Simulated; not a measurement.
# Hg4Cl4, r2SCAN: a self-consistent calculation at fixed positions

Program: an electronic-structure code (development build), plane waves with its own PAW datasets. The cell is strained, with displaced atoms. It was generated, and needn't be a real material.

## Input

Lengths are in Å, energies in eV and positions fractional. Keys for the starting density, mixing and convergence are left out.

```yaml
crystal:
  lattice:
    - [-2.198601, 2.297263, 5.542554]
    - [4.504663, 0.075783, 0.013003]
    - [2.350168, 6.698702, -5.401084]
  atoms:
    - { symbol: Hg, position: [0.186403, 0.112226, 0.944274] }
    - { symbol: Hg, position: [0.68268, 0.13055, 0.438705] }
    - { symbol: Hg, position: [0.344314, 0.894751, 0.55986] }
    - { symbol: Hg, position: [0.827032, 0.878209, 0.073881] }
    - { symbol: Cl, position: [0.014649, 0.358092, 0.330393] }
    - { symbol: Cl, position: [0.536335, 0.355919, 0.8296] }
    - { symbol: Cl, position: [0.479968, 0.683876, 0.16571] }
    - { symbol: Cl, position: [0.979264, 0.654558, 0.676113] }
kpoints:
  mp_grid: { grid: [3, 4, 3], shift: [0.5, 0.0, 0.0] }
magnetization:
  spin_polarized: false
scf:
  occupations: { method: fermi_dirac }
  lower_state_search: "off"
hamiltonian:
  pseudopotentials: { kind: paw }
  xc: r2scan
basis:
  ecutwfc: 500
```

## Result

- Free energy: -59650.7309 eV per cell, -7456.3414 eV per atom (its zero depends on the PAW datasets)
- Energy extrapolated to zero smearing: -59650.7309 eV per cell
- Valence electrons: 108
- k-points at the start of the run: 19
- Spin: not polarised

Electrons near each atom are the smooth valence density's integral over a sphere (radii in Å: Hg 1.40, Cl 1.28). The spheres may overlap, only waves up to 11 Å⁻¹ are summed, and the values aren't ionic charges.

| Atom | Electrons |
|---|---|
| Hg 1 | 18.45 |
| Hg 2 | 18.54 |
| Hg 3 | 18.48 |
| Hg 4 | 18.49 |
| Cl 5 | 6.20 |
| Cl 6 | 6.16 |
| Cl 7 | 6.21 |
| Cl 8 | 6.15 |

Long-wave Fourier components of the smooth valence density, as the integral over the cell of the density times exp(-iG·r), in electrons:

| h k l | d, Å | Re | Im |
|---|---|---|---|
| 0 0 1 | 8.234 | -0.07 | -1.84 |
| 1 0 0 | 5.779 | -1.84 | 1.61 |
| 1 0 -1 | 5.512 | -2.26 | -0.30 |
| 1 0 1 | 4.208 | 35.2 | -3.97 |
| 0 1 0 | 4.176 | 34.6 | -0.26 |
| 1 -1 -1 | 4.161 | 33.5 | -1.32 |
| 0 0 2 | 4.117 | 32.6 | -2.11 |
| 0 1 1 | 4.026 | 0.97 | 1.02 |
| 1 -1 0 | 3.916 | -2.19 | -1.91 |
| 1 0 -2 | 3.911 | -3.35 | -2.30 |
| 1 -1 -2 | 3.540 | -3.12 | 1.09 |
| 0 1 -1 | 3.481 | -0.54 | 3.05 |
| 0 1 2 | 3.236 | 68.1 | -5.44 |
| 1 -1 1 | 3.129 | 66.1 | -2.41 |

This state isn't known to be the ground state.
